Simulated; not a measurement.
# Os4O8, PBE: a self-consistent calculation at fixed positions

Program: an electronic-structure code (development build), plane waves with its own PAW datasets. The cell is a slab in vacuum. It was generated, and needn't be a real material.

## Input

Lengths are in Å, energies in eV and positions fractional. Keys for the starting density, mixing and convergence are left out.

```yaml
crystal:
  lattice:
    - [4.572817, 0.0, 0.0]
    - [0.053103, -4.566179, 0.0]
    - [0.0, 0.0, 21.89691026]
  atoms:
    - { symbol: Os, position: [0.001764, 0.997116, 0.46937753] }
    - { symbol: Os, position: [0.985279, 0.007441, 0.61181738] }
    - { symbol: Os, position: [0.511685, 0.519149, 0.39252476] }
    - { symbol: Os, position: [0.490838, 0.498873, 0.53913955] }
    - { symbol: O, position: [0.284953, 0.339064, 0.46437743] }
    - { symbol: O, position: [0.304499, 0.310903, 0.60731761] }
    - { symbol: O, position: [0.821127, 0.188896, 0.39167471] }
    - { symbol: O, position: [0.7672, 0.197551, 0.53724353] }
    - { symbol: O, position: [0.711751, 0.675602, 0.46276732] }
    - { symbol: O, position: [0.70463, 0.695389, 0.60309035] }
    - { symbol: O, position: [0.174574, 0.826453, 0.38818262] }
    - { symbol: O, position: [0.191997, 0.812221, 0.5351701] }
kpoints:
  mp_grid: { grid: [4, 4, 1], shift: [0.0, 0.5, 0.0] }
magnetization:
  spin_polarized: false
scf:
  occupations: { method: gaussian, width: 0.0864 }
  lower_state_search: "off"
hamiltonian:
  pseudopotentials: { kind: paw }
  xc: pbe
efield:
  axis: 3
  dipole_correction: true
basis:
  ecutwfc: 420
```

## Result

- Free energy: -50060.4951 eV per cell, -4171.7079 eV per atom (its zero depends on the PAW datasets)
- Energy extrapolated to zero smearing: -50060.4775 eV per cell
- Valence electrons: 112
- k-points at the start of the run: 8
- Spin: not polarised

Electrons near each atom are the smooth valence density's integral over a sphere (radii in Å: Os 1.40, O 0.95). The spheres may overlap, only waves up to 11 Å⁻¹ are summed, and the values aren't ionic charges.

| Atom | Electrons |
|---|---|
| Os 1 | 15.23 |
| Os 2 | 14.74 |
| Os 3 | 14.73 |
| Os 4 | 15.58 |
| O 5 | 5.69 |
| O 6 | 5.63 |
| O 7 | 5.54 |
| O 8 | 5.77 |
| O 9 | 5.73 |
| O 10 | 5.66 |
| O 11 | 5.52 |
| O 12 | 5.78 |

Long-wave Fourier components of the smooth valence density, as its integral over the cell times exp(-iG·r), in electrons:

| h k l | d, Å | Re | Im |
|---|---|---|---|
| 0 0 1 | 21.897 | -97.0 | 0.85 |
| 0 0 2 | 10.948 | 59.4 | -1.41 |
| 0 0 3 | 7.299 | -16.4 | 1.62 |
| 0 0 4 | 5.474 | -14.2 | -1.57 |
| 1 0 0 | 4.572 | 1.60 | 1.62 |
| 0 1 0 | 4.566 | -0.56 | 0.96 |
| 1 0 1 | 4.476 | -1.20 | 4.65 |
| 1 0 -1 | 4.476 | -0.98 | -7.14 |
| 0 1 1 | 4.470 | 2.41 | 5.79 |
| 0 1 -1 | 4.470 | -0.62 | -7.44 |
| 0 0 5 | 4.379 | 23.5 | 1.36 |
| 1 0 2 | 4.219 | 0.15 | -6.89 |
| 1 0 -2 | 4.219 | -0.12 | 7.46 |
| 0 1 2 | 4.214 | -3.67 | -8.16 |

This state isn't known to be the ground state.
